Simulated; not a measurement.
# TbInO6Na2, PBE: a self-consistent calculation at fixed positions

Program: an electronic-structure code (development build), plane waves with its own PAW datasets. The cell is a known structure type with other elements put in, then strained and with its atoms displaced. It was generated, and needn't be a real material.

## Input

Lengths are in Å, energies in eV and positions fractional. Keys for the starting density, mixing and convergence are left out.

```yaml
crystal:
  lattice:
    - [-0.015047, 4.043427, 4.043114]
    - [4.054047, -0.039452, 4.067519]
    - [4.014825, 4.02861, -0.00023]
  atoms:
    - { symbol: Tb, position: [0.493916, 0.503969, 0.50132] }
    - { symbol: In, position: [0.993946, 0.997599, 0.999312] }
    - { symbol: O, position: [0.758771, 0.21994, 0.247573] }
    - { symbol: O, position: [0.238615, 0.769568, 0.227336] }
    - { symbol: O, position: [0.232969, 0.767238, 0.765253] }
    - { symbol: O, position: [0.77319, 0.229849, 0.767902] }
    - { symbol: O, position: [0.23585, 0.233949, 0.75873] }
    - { symbol: O, position: [0.765797, 0.765412, 0.230915] }
    - { symbol: Na, position: [0.249206, 0.253547, 0.247519] }
    - { symbol: Na, position: [0.745089, 0.749132, 0.755708] }
kpoints:
  mp_grid: { grid: [4, 4, 4], shift: [0.5, 0.0, 0.0] }
magnetization:
  spin_polarized: false
scf:
  occupations: { method: fermi_dirac }
  lower_state_search: "off"
hamiltonian:
  pseudopotentials: { kind: paw }
  xc: pbe
total_charge: 2
basis:
  ecutwfc: 420
```

## Result

- Free energy: -21921.6693 eV per cell, -2192.1669 eV per atom (its zero depends on the PAW datasets)
- Energy extrapolated to zero smearing: -21921.3539 eV per cell
- Valence electrons: 84
- k-points at the start of the run: 32
- Spin: not polarised

Electrons near each atom are the smooth valence density's integral over a sphere (radii in Å: Tb 1.40, In 1.40, O 0.95, Na 1.40). The spheres may overlap, only waves up to 11 Å⁻¹ are summed, and the values aren't ionic charges.

| Atom | Electrons |
|---|---|
| Tb 1 | 17.05 |
| In 2 | 13.20 |
| O 3 | 5.48 |
| O 4 | 5.49 |
| O 5 | 5.52 |
| O 6 | 5.52 |
| O 7 | 5.48 |
| O 8 | 5.52 |
| Na 9 | 8.12 |
| Na 10 | 8.12 |

Long-wave Fourier components of the smooth valence density, as its integral over the cell times exp(-iG·r), in electrons:

| h k l | d, Å | Re | Im |
|---|---|---|---|
| 0 1 0 | 4.717 | -1.23 | 0.59 |
| 1 0 0 | 4.680 | -2.16 | -0.21 |
| 0 0 1 | 4.657 | -1.72 | 0.19 |
| 1 1 1 | 4.657 | -1.36 | 0.55 |
| 1 0 1 | 4.055 | 18.7 | 1.05 |
| 1 1 0 | 4.055 | 18.6 | 0.88 |
| 0 1 1 | 4.042 | 18.6 | 0.52 |
| 1 -1 0 | 2.882 | 23.2 | 1.61 |
| 0 1 -1 | 2.876 | 23.1 | 0.96 |
| 1 2 1 | 2.871 | 23.2 | -0.79 |
| 2 1 1 | 2.859 | 23.0 | 2.12 |
| 1 0 -1 | 2.854 | 22.9 | 0.44 |
| 1 1 2 | 2.844 | 23.0 | 0.95 |
| 1 -1 1 | 2.459 | -3.79 | -0.38 |

This state isn't known to be the ground state.
